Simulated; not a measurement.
# K2MnSe2O6, r2SCAN: a self-consistent calculation at fixed positions

Program: an electronic-structure code (development build), plane waves with its own PAW datasets. The cell is strained, with displaced atoms. It was generated, and needn't be a real material.

## Input

Lengths are in Å, energies in eV and positions fractional. Keys for the starting density, mixing and convergence are left out.

```yaml
crystal:
  lattice:
    - [2.885725, 4.804913, -0.094356]
    - [-3.015865, 4.880049, -0.011892]
    - [-0.048004, -3.296298, 6.216372]
  atoms:
    - { symbol: K, position: [0.202226, 0.231869, 0.618181] }
    - { symbol: K, position: [0.837423, 0.774963, 0.43485] }
    - { symbol: Mn, position: [0.023801, 0.9565, 0.001134] }
    - { symbol: Se, position: [0.634874, 0.618297, 0.88098] }
    - { symbol: Se, position: [0.383623, 0.387267, 0.119555] }
    - { symbol: O, position: [0.786793, 0.218321, 0.765429] }
    - { symbol: O, position: [0.735586, 0.786467, 0.802328] }
    - { symbol: O, position: [0.27353, 0.753343, 0.795433] }
    - { symbol: O, position: [0.234197, 0.740407, 0.248805] }
    - { symbol: O, position: [0.746416, 0.265546, 0.247814] }
    - { symbol: O, position: [0.268798, 0.229817, 0.255449] }
kpoints:
  mp_grid: { grid: [4, 4, 3], shift: [0.5, 0.0, 0.0] }
magnetization:
  spin_polarized: false
scf:
  occupations: { method: fermi_dirac }
  lower_state_search: "off"
hamiltonian:
  pseudopotentials: { kind: paw }
  xc: r2scan
basis:
  ecutwfc: 500
```

## Result

- Free energy: -21352.1316 eV per cell, -1941.1029 eV per atom (its zero depends on the PAW datasets)
- Energy extrapolated to zero smearing: -21352.0145 eV per cell
- Valence electrons: 101
- k-points at the start of the run: 24
- Spin: not polarised

Electrons near each atom are the smooth valence density's integral over a sphere (radii in Å: K 1.40, Mn 1.40, Se 1.40, O 0.95). The spheres may overlap, only waves up to 11 Å⁻¹ are summed, and the values aren't ionic charges.

| Atom | Electrons |
|---|---|
| K 1 | 7.84 |
| K 2 | 7.85 |
| Mn 3 | 14.29 |
| Se 4 | 16.31 |
| Se 5 | 15.76 |
| O 6 | 5.55 |
| O 7 | 5.83 |
| O 8 | 5.75 |
| O 9 | 5.64 |
| O 10 | 5.66 |
| O 11 | 5.54 |

Long-wave Fourier components of the smooth valence density, as its integral over the cell times exp(-iG·r), in electrons:

| h k l | d, Å | Re | Im |
|---|---|---|---|
| 0 0 1 | 6.178 | 25.5 | 1.33 |
| 0 1 0 | 4.932 | -3.49 | 3.62 |
| 1 0 0 | 4.765 | -0.69 | -1.50 |
| 1 1 -1 | 4.709 | 1.34 | 2.65 |
| 1 0 -1 | 4.453 | 10.4 | -1.48 |
| 0 1 -1 | 4.441 | 11.3 | 2.52 |
| 1 1 0 | 4.251 | 13.0 | 3.07 |
| 0 1 1 | 3.452 | -16.2 | 7.33 |
| 1 1 -2 | 3.385 | -19.6 | 3.31 |
| 1 0 1 | 3.332 | -19.5 | 0.21 |
| 0 0 2 | 3.089 | -9.31 | 4.71 |
| 1 0 -2 | 3.026 | 34.9 | 0.80 |
| 0 1 -2 | 2.979 | 34.0 | 6.37 |
| 1 -1 0 | 2.949 | 30.9 | -4.07 |

This state isn't known to be the ground state.
